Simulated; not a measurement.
# Cd4P6Cl2, r2SCAN: a self-consistent calculation at fixed positions

Program: an electronic-structure code (development build), plane waves with its own PAW datasets. The cell is a known structure type with other elements put in, then strained and with its atoms displaced. It was generated, and needn't be a real material.

## Input

Lengths are in Å, energies in eV and positions fractional. Keys for the starting density, mixing and convergence are left out.

```yaml
crystal:
  lattice:
    - [4.129933, 4.662228, 0.021992]
    - [3.89446, -4.45295, -0.018644]
    - [1.335254, 0.001759, -7.309165]
  atoms:
    - { symbol: Cd, position: [0.149868, 0.85684, 0.991383] }
    - { symbol: Cd, position: [0.857614, 0.142158, 0.500494] }
    - { symbol: Cd, position: [0.654234, 0.358426, 0.914363] }
    - { symbol: Cd, position: [0.364184, 0.654091, 0.407703] }
    - { symbol: P, position: [0.14968, 0.078552, 0.686727] }
    - { symbol: P, position: [0.126409, 0.161153, 0.185021] }
    - { symbol: P, position: [0.035334, 0.438557, 0.007402] }
    - { symbol: P, position: [0.451643, 0.041521, 0.490921] }
    - { symbol: P, position: [0.406157, 0.334041, 0.214681] }
    - { symbol: P, position: [0.347544, 0.40308, 0.734765] }
    - { symbol: Cl, position: [0.611177, 0.857384, 0.927168] }
    - { symbol: Cl, position: [0.863659, 0.647882, 0.425742] }
kpoints:
  mp_grid: { grid: [3, 3, 3], shift: [0.0, 0.0, 0.5] }
magnetization:
  spin_polarized: false
scf:
  occupations: { method: fermi_dirac }
  lower_state_search: "off"
hamiltonian:
  pseudopotentials: { kind: paw }
  xc: r2scan
basis:
  ecutwfc: 500
```

## Result

- Free energy: -39798.1508 eV per cell, -3316.5126 eV per atom (its zero depends on the PAW datasets)
- Energy extrapolated to zero smearing: -39798.1505 eV per cell
- Valence electrons: 124
- k-points at the start of the run: 14
- Spin: not polarised

Electrons near each atom are the smooth valence density's integral over a sphere (radii in Å: Cd 1.40, P 1.39, Cl 1.28). The spheres may overlap, only waves up to 11 Å⁻¹ are summed, and the values aren't ionic charges.

| Atom | Electrons |
|---|---|
| Cd 1 | 18.85 |
| Cd 2 | 18.72 |
| Cd 3 | 18.78 |
| Cd 4 | 18.75 |
| P 5 | 4.72 |
| P 6 | 5.13 |
| P 7 | 4.60 |
| P 8 | 4.51 |
| P 9 | 4.87 |
| P 10 | 4.49 |
| Cl 11 | 6.18 |
| Cl 12 | 6.17 |

Long-wave Fourier components of the smooth valence density, as its integral over the cell times exp(-iG·r), in electrons:

| h k l | d, Å | Re | Im |
|---|---|---|---|
| 0 0 1 | 7.309 | 0.98 | 0.00 |
| 1 0 0 | 6.123 | -1.22 | -4.14 |
| 0 1 0 | 5.812 | 1.50 | -2.55 |
| 1 0 1 | 5.036 | -12.3 | -5.80 |
| 0 1 1 | 4.890 | 9.40 | 5.27 |
| 1 -1 0 | 4.553 | -8.88 | -0.38 |
| 1 0 -1 | 4.413 | 11.2 | -3.22 |
| 0 1 -1 | 4.271 | -12.9 | -1.14 |
| 1 1 0 | 3.943 | 46.8 | -4.68 |
| 1 -1 -1 | 3.880 | -13.7 | -43.1 |
| 1 -1 1 | 3.849 | 10.2 | -44.2 |
| 1 1 1 | 3.764 | 0.19 | 0.43 |
| 0 0 2 | 3.655 | 45.3 | 30.6 |
| 1 0 2 | 3.340 | 3.57 | -8.31 |

This state isn't known to be the ground state.
